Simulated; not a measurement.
# W2Te4, r2SCAN: a self-consistent calculation at fixed positions

Program: an electronic-structure code (development build), plane waves with its own PAW datasets. The cell is disordered. It was generated, and needn't be a real material.

## Input

Lengths are in Å, energies in eV and positions fractional. Keys for the starting density, mixing and convergence are left out.

```yaml
crystal:
  lattice:
    - [5.480144, -0.972171, 0.70285]
    - [-0.616896, 5.738405, -0.794855]
    - [-1.013577, 1.130236, 5.141532]
  atoms:
    - { symbol: W, position: [0.836922, 0.514181, 0.115645] }
    - { symbol: W, position: [0.159531, 0.163546, 0.895667] }
    - { symbol: Te, position: [0.512692, 0.614781, 0.634409] }
    - { symbol: Te, position: [0.437278, 0.148967, 0.428804] }
    - { symbol: Te, position: [0.88737, 0.000548, 0.380962] }
    - { symbol: Te, position: [0.406972, 0.762296, 0.105417] }
kpoints:
  mp_grid: { grid: [4, 3, 4], shift: [0.0, 0.0, 0.5] }
magnetization:
  spin_polarized: false
scf:
  occupations: { method: fermi_dirac }
  lower_state_search: "off"
hamiltonian:
  pseudopotentials: { kind: paw }
  xc: r2scan
basis:
  ecutwfc: 500
```

## Result

- Free energy: -48763.2043 eV per cell, -8127.2007 eV per atom (its zero depends on the PAW datasets)
- Energy extrapolated to zero smearing: -48763.0881 eV per cell
- Valence electrons: 92
- k-points at the start of the run: 24
- Spin: not polarised

Electrons near each atom are the smooth valence density's integral over a sphere (radii in Å: W 1.40, Te 1.40). The spheres may overlap, only waves up to 11 Å⁻¹ are summed, and the values aren't ionic charges.

| Atom | Electrons |
|---|---|
| W 1 | 11.86 |
| W 2 | 11.90 |
| Te 3 | 14.11 |
| Te 4 | 14.13 |
| Te 5 | 14.11 |
| Te 6 | 14.12 |

Long-wave Fourier components of the smooth valence density, as the integral over the cell of the density times exp(-iG·r), in electrons:

| h k l | d, Å | Re | Im |
|---|---|---|---|
| 0 1 0 | 5.559 | 6.77 | 2.61 |
| 1 0 0 | 5.351 | -14.4 | -2.57 |
| 0 0 1 | 5.320 | -2.62 | -13.3 |
| 1 -1 0 | 4.556 | 14.3 | 4.18 |
| 0 1 1 | 3.987 | -8.43 | -2.07 |
| 1 0 -1 | 3.926 | 2.15 | -3.22 |
| 0 1 -1 | 3.715 | -13.4 | 14.6 |
| 1 -1 -1 | 3.693 | -6.01 | -13.1 |
| 1 0 1 | 3.636 | 18.3 | -10.8 |
| 1 1 0 | 3.402 | 2.64 | -18.4 |
| 1 -1 1 | 3.267 | -14.1 | 13.8 |
| 1 1 -1 | 2.873 | -10.3 | -20.9 |
| 1 1 1 | 2.859 | 1.77 | -17.8 |
| 1 -2 0 | 2.816 | 22.7 | 8.35 |

This state isn't known to be the ground state.
